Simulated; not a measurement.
# RbZn4As3, PBE: a self-consistent calculation at fixed positions

Program: an electronic-structure code (development build), plane waves with its own PAW datasets. The cell is disordered. It was generated, and needn't be a real material.

## Input

Lengths are in Å, energies in eV and positions fractional. Keys for the starting density, mixing and convergence are left out.

```yaml
crystal:
  lattice:
    - [5.945985, -0.537778, -0.023902]
    - [-0.462522, 5.931145, -1.163471]
    - [0.355032, 0.788885, 5.267824]
  atoms:
    - { symbol: Rb, position: [0.895076, 0.895476, 0.323495] }
    - { symbol: Zn, position: [0.540417, 0.044577, 0.898069] }
    - { symbol: Zn, position: [0.429623, 0.118525, 0.3881] }
    - { symbol: Zn, position: [0.500571, 0.531108, 0.58208] }
    - { symbol: Zn, position: [0.799321, 0.447814, 0.910685] }
    - { symbol: As, position: [0.200508, 0.706351, 0.864831] }
    - { symbol: As, position: [0.218864, 0.299136, 0.017096] }
    - { symbol: As, position: [0.060208, 0.427964, 0.483693] }
kpoints:
  mp_grid: { grid: [3, 3, 4], shift: [0.0, 0.0, 0.5] }
magnetization:
  spin_polarized: false
scf:
  occupations: { method: fermi_dirac }
  lower_state_search: "off"
hamiltonian:
  pseudopotentials: { kind: paw }
  xc: pbe
basis:
  ecutwfc: 420
```

## Result

- Free energy: -31109.7639 eV per cell, -3888.7205 eV per atom (its zero depends on the PAW datasets)
- Energy extrapolated to zero smearing: -31109.7089 eV per cell
- Valence electrons: 102
- k-points at the start of the run: 18
- Spin: not polarised

Electrons near each atom are the smooth valence density's integral over a sphere (radii in Å: Rb 1.40, Zn 1.40, As 1.40). The spheres may overlap, only waves up to 11 Å⁻¹ are summed, and the values aren't ionic charges.

| Atom | Electrons |
|---|---|
| Rb 1 | 7.52 |
| Zn 2 | 11.12 |
| Zn 3 | 11.06 |
| Zn 4 | 11.12 |
| Zn 5 | 11.11 |
| As 6 | 13.97 |
| As 7 | 13.86 |
| As 8 | 13.89 |

Long-wave Fourier components of the smooth valence density, as its integral over the cell times exp(-iG·r), in electrons:

| h k l | d, Å | Re | Im |
|---|---|---|---|
| 0 1 0 | 5.975 | -16.5 | -13.1 |
| 1 0 0 | 5.885 | -2.99 | -17.8 |
| 0 0 1 | 5.327 | 5.71 | 11.3 |
| 1 -1 0 | 4.578 | -13.7 | -1.11 |
| 0 1 -1 | 4.063 | 14.5 | 12.1 |
| 1 0 1 | 4.033 | 2.55 | -8.99 |
| 0 1 1 | 3.895 | -3.54 | -14.7 |
| 1 1 0 | 3.891 | -19.7 | 8.40 |
| 1 0 -1 | 3.870 | 1.21 | 2.50 |
| 1 -1 1 | 3.589 | -10.2 | -19.4 |
| 1 -1 -1 | 3.366 | -8.80 | 9.76 |
| 1 1 -1 | 3.142 | -5.71 | -13.2 |
| 1 1 1 | 3.142 | 2.54 | 12.3 |
| 0 2 0 | 2.987 | 12.7 | 1.40 |

This state isn't known to be the ground state.
